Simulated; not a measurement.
# Al3Er3Ge2Ni, PBE: a self-consistent calculation at fixed positions

Program: an electronic-structure code (development build), plane waves with its own PAW datasets. The cell is a crystal's, with a point defect. It was generated, and needn't be a real material.

## Input

Lengths are in Å, energies in eV and positions fractional. Keys for the starting density, mixing and convergence are left out.

```yaml
crystal:
  lattice:
    - [6.901631, 0.102846, -0.138325]
    - [-3.361748, 6.009682, 0.075796]
    - [-0.083934, 0.004648, 4.203941]
  atoms:
    - { symbol: Al, position: [0.989239, 0.39996, 0.491046] }
    - { symbol: Er, position: [0.416878, 0.013734, 0.486125] }
    - { symbol: Er, position: [0.578186, 0.585338, 0.510096] }
    - { symbol: Ge, position: [0.668019, 0.330843, 0.986548] }
    - { symbol: Ge, position: [0.348238, 0.650476, 0.021034] }
    - { symbol: Ni, position: [0.99666, 0.007065, 0.498077] }
    - { symbol: Er, position: [0.764073, 0.991885, 0.008855] }
    - { symbol: Al, position: [0.239551, 0.217145, 0.014438] }
    - { symbol: Al, position: [0.023587, 0.765076, 0.998881] }
kpoints:
  mp_grid: { grid: [3, 3, 4], shift: [0.0, 0.0, 0.5] }
magnetization:
  spin_polarized: false
scf:
  occupations: { method: fermi_dirac }
  lower_state_search: "off"
hamiltonian:
  pseudopotentials: { kind: paw }
  xc: pbe
basis:
  ecutwfc: 420
```

## Result

- Free energy: -52303.5182 eV per cell, -5811.5020 eV per atom (its zero depends on the PAW datasets)
- Energy extrapolated to zero smearing: -52302.7359 eV per cell
- Valence electrons: 121
- k-points at the start of the run: 18
- Spin: not polarised

Electrons near each atom are the smooth valence density's integral over a sphere (radii in Å: Al 1.40, Er 1.40, Ge 1.40, Ni 1.38). The spheres may overlap, only waves up to 11 Å⁻¹ are summed, and the values aren't ionic charges.

| Atom | Electrons |
|---|---|
| Al 1 | 1.79 |
| Er 2 | 20.11 |
| Er 3 | 20.13 |
| Ge 4 | 13.12 |
| Ge 5 | 13.12 |
| Ni 6 | 17.71 |
| Er 7 | 20.39 |
| Al 8 | 2.16 |
| Al 9 | 2.04 |

Long-wave Fourier components of the smooth valence density, as its integral over the cell times exp(-iG·r), in electrons:

| h k l | d, Å | Re | Im |
|---|---|---|---|
| 1 0 0 | 6.071 | -25.0 | 17.8 |
| 0 1 0 | 6.059 | 24.4 | 6.58 |
| 1 -1 0 | 5.918 | 12.5 | 10.0 |
| 0 0 1 | 4.201 | -8.82 | -2.31 |
| 1 1 0 | 3.531 | 29.0 | -4.57 |
| 1 0 -1 | 3.511 | 5.73 | 15.2 |
| 1 -1 -1 | 3.485 | -24.7 | 20.8 |
| 0 1 1 | 3.458 | -9.89 | -8.38 |
| 2 -1 0 | 3.448 | 11.1 | 21.3 |
| 0 1 -1 | 3.448 | -12.3 | -2.56 |
| 1 -2 0 | 3.441 | 12.3 | -5.17 |
| 1 0 1 | 3.401 | 1.03 | 15.8 |
| 1 -1 1 | 3.369 | -20.2 | 24.1 |
| 2 0 0 | 3.035 | 7.01 | 4.34 |

This state isn't known to be the ground state.
